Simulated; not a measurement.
# AuCs2Cl6Na, PBEsol: a self-consistent calculation at fixed positions

Program: an electronic-structure code (development build), plane waves with its own PAW datasets. The cell is a known structure type with other elements put in, then strained and with its atoms displaced. It was generated, and needn't be a real material.

## Input

Lengths are in Å, energies in eV and positions fractional. Keys for the starting density, mixing and convergence are left out.

```yaml
crystal:
  lattice:
    - [-0.208378, 5.317481, 5.384874]
    - [5.131232, -0.072214, 5.24871]
    - [5.07945, 5.129535, -0.020432]
  atoms:
    - { symbol: Au, position: [0.490367, 0.508044, 0.49779] }
    - { symbol: Cs, position: [0.247025, 0.267774, 0.258308] }
    - { symbol: Cs, position: [0.75404, 0.737853, 0.757274] }
    - { symbol: Cl, position: [0.734988, 0.26975, 0.262294] }
    - { symbol: Cl, position: [0.26915, 0.73087, 0.255902] }
    - { symbol: Cl, position: [0.266974, 0.735452, 0.730869] }
    - { symbol: Cl, position: [0.731612, 0.272187, 0.73371] }
    - { symbol: Cl, position: [0.245447, 0.266389, 0.755049] }
    - { symbol: Cl, position: [0.743898, 0.73506, 0.2597] }
    - { symbol: Na, position: [0.000982, 0.992345, 0.006014] }
kpoints:
  mp_grid: { grid: [3, 3, 3], shift: [0.0, 0.0, 0.5] }
magnetization:
  spin_polarized: false
scf:
  occupations: { method: fermi_dirac }
  lower_state_search: "off"
hamiltonian:
  pseudopotentials: { kind: paw }
  xc: pbesol
basis:
  ecutwfc: 420
```

## Result

- Free energy: -32031.8085 eV per cell, -3203.1808 eV per atom (its zero depends on the PAW datasets)
- Energy extrapolated to zero smearing: -32031.7198 eV per cell
- Valence electrons: 88
- k-points at the start of the run: 14
- Spin: not polarised

Electrons near each atom are the smooth valence density's integral over a sphere (radii in Å: Au 1.40, Cs 1.40, Cl 1.28, Na 1.40). The spheres may overlap, only waves up to 11 Å⁻¹ are summed, and the values aren't ionic charges.

| Atom | Electrons |
|---|---|
| Au 1 | 17.75 |
| Cs 2 | 6.68 |
| Cs 3 | 6.67 |
| Cl 4 | 6.16 |
| Cl 5 | 6.19 |
| Cl 6 | 6.19 |
| Cl 7 | 6.16 |
| Cl 8 | 6.16 |
| Cl 9 | 6.17 |
| Na 10 | 8.27 |

Long-wave Fourier components of the smooth valence density, as its integral over the cell times exp(-iG·r), in electrons:

| h k l | d, Å | Re | Im |
|---|---|---|---|
| 1 0 0 | 6.285 | -11.0 | -1.03 |
| 0 1 0 | 6.074 | -13.7 | 1.25 |
| 0 0 1 | 5.991 | -10.7 | -0.57 |
| 1 1 1 | 5.959 | -10.4 | -0.42 |
| 1 1 0 | 5.324 | 22.9 | 0.02 |
| 1 0 1 | 5.254 | 23.1 | 1.15 |
| 0 1 1 | 5.203 | 23.1 | -0.08 |
| 1 -1 0 | 3.791 | 20.7 | 1.44 |
| 2 1 1 | 3.779 | 20.3 | 0.12 |
| 1 0 -1 | 3.776 | 20.4 | 0.46 |
| 0 1 -1 | 3.701 | 20.1 | -0.33 |
| 1 2 1 | 3.669 | 20.1 | -0.27 |
| 1 1 2 | 3.609 | 19.9 | -1.90 |
| 2 1 0 | 3.260 | -5.90 | -0.56 |

This state isn't known to be the ground state.
